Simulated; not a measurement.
# BiAgCs2Br5, a composed functional: a self-consistent calculation at fixed positions

Program: an electronic-structure code (development build), plane waves with its own PAW datasets. The cell is a crystal's, with a point defect. It was generated, and needn't be a real material.

## Input

Lengths are in Å, energies in eV and positions fractional. Keys for the starting density, mixing and convergence are left out.

```yaml
crystal:
  lattice:
    - [0.053834, 5.756231, 5.755689]
    - [5.719955, -0.011432, 5.820955]
    - [5.683728, 5.78527, 0.024794]
  atoms:
    - { symbol: Bi, position: [0.990487, 0.017107, 0.998276] }
    - { symbol: Ag, position: [0.487183, 0.508971, 0.496172] }
    - { symbol: Cs, position: [0.264781, 0.21943, 0.278182] }
    - { symbol: Cs, position: [0.765284, 0.769836, 0.730048] }
    - { symbol: Br, position: [0.228912, 0.746606, 0.252755] }
    - { symbol: Br, position: [0.245627, 0.738011, 0.760024] }
    - { symbol: Br, position: [0.742962, 0.238785, 0.742155] }
    - { symbol: Br, position: [0.737553, 0.25125, 0.27558] }
    - { symbol: Br, position: [0.276248, 0.257003, 0.719631] }
kpoints:
  mp_grid: { grid: [3, 3, 3], shift: [0.0, 0.0, 0.0] }
magnetization:
  spin_polarized: false
scf:
  occupations: { method: fermi_dirac, width: 0.0776 }
  lower_state_search: "off"
hamiltonian:
  pseudopotentials: { kind: paw }
  xc: { exchange: r2scan, correlation: pbe }
basis:
  ecutwfc: 500
```

## Result

- Free energy: -45356.1258 eV per cell, -5039.5695 eV per atom (its zero depends on the PAW datasets)
- Energy extrapolated to zero smearing: -45356.0851 eV per cell
- Valence electrons: 87
- k-points at the start of the run: 14
- Spin: not polarised

Electrons near each atom are the smooth valence density's integral over a sphere (radii in Å: Bi 1.40, Ag 1.40, Cs 1.40, Br 1.40). The spheres may overlap, only waves up to 11 Å⁻¹ are summed, and the values aren't ionic charges.

| Atom | Electrons |
|---|---|
| Bi 1 | 12.57 |
| Ag 2 | 17.89 |
| Cs 3 | 6.68 |
| Cs 4 | 6.68 |
| Br 5 | 6.11 |
| Br 6 | 6.10 |
| Br 7 | 6.11 |
| Br 8 | 6.12 |
| Br 9 | 6.11 |

Long-wave Fourier components of the smooth valence density, as its integral over the cell times exp(-iG·r), in electrons:

| h k l | d, Å | Re | Im |
|---|---|---|---|
| 0 1 0 | 6.673 | -2.87 | -6.35 |
| 1 1 1 | 6.656 | -5.68 | -7.30 |
| 0 0 1 | 6.617 | -8.70 | 5.78 |
| 1 0 0 | 6.573 | -5.22 | -6.53 |
| 1 0 1 | 5.776 | 21.9 | 2.42 |
| 1 1 0 | 5.775 | 33.3 | 4.32 |
| 0 1 1 | 5.674 | 21.6 | 0.58 |
| 0 1 -1 | 4.099 | 29.6 | 0.23 |
| 1 2 1 | 4.080 | 29.7 | -0.11 |
| 2 1 1 | 4.070 | 30.0 | -0.54 |
| 1 1 2 | 4.054 | 21.3 | 0.26 |
| 1 -1 0 | 4.042 | 20.8 | 1.47 |
| 1 0 -1 | 4.016 | 30.0 | 1.49 |
| 1 2 0 | 3.498 | -7.00 | 2.78 |

This state isn't known to be the ground state.
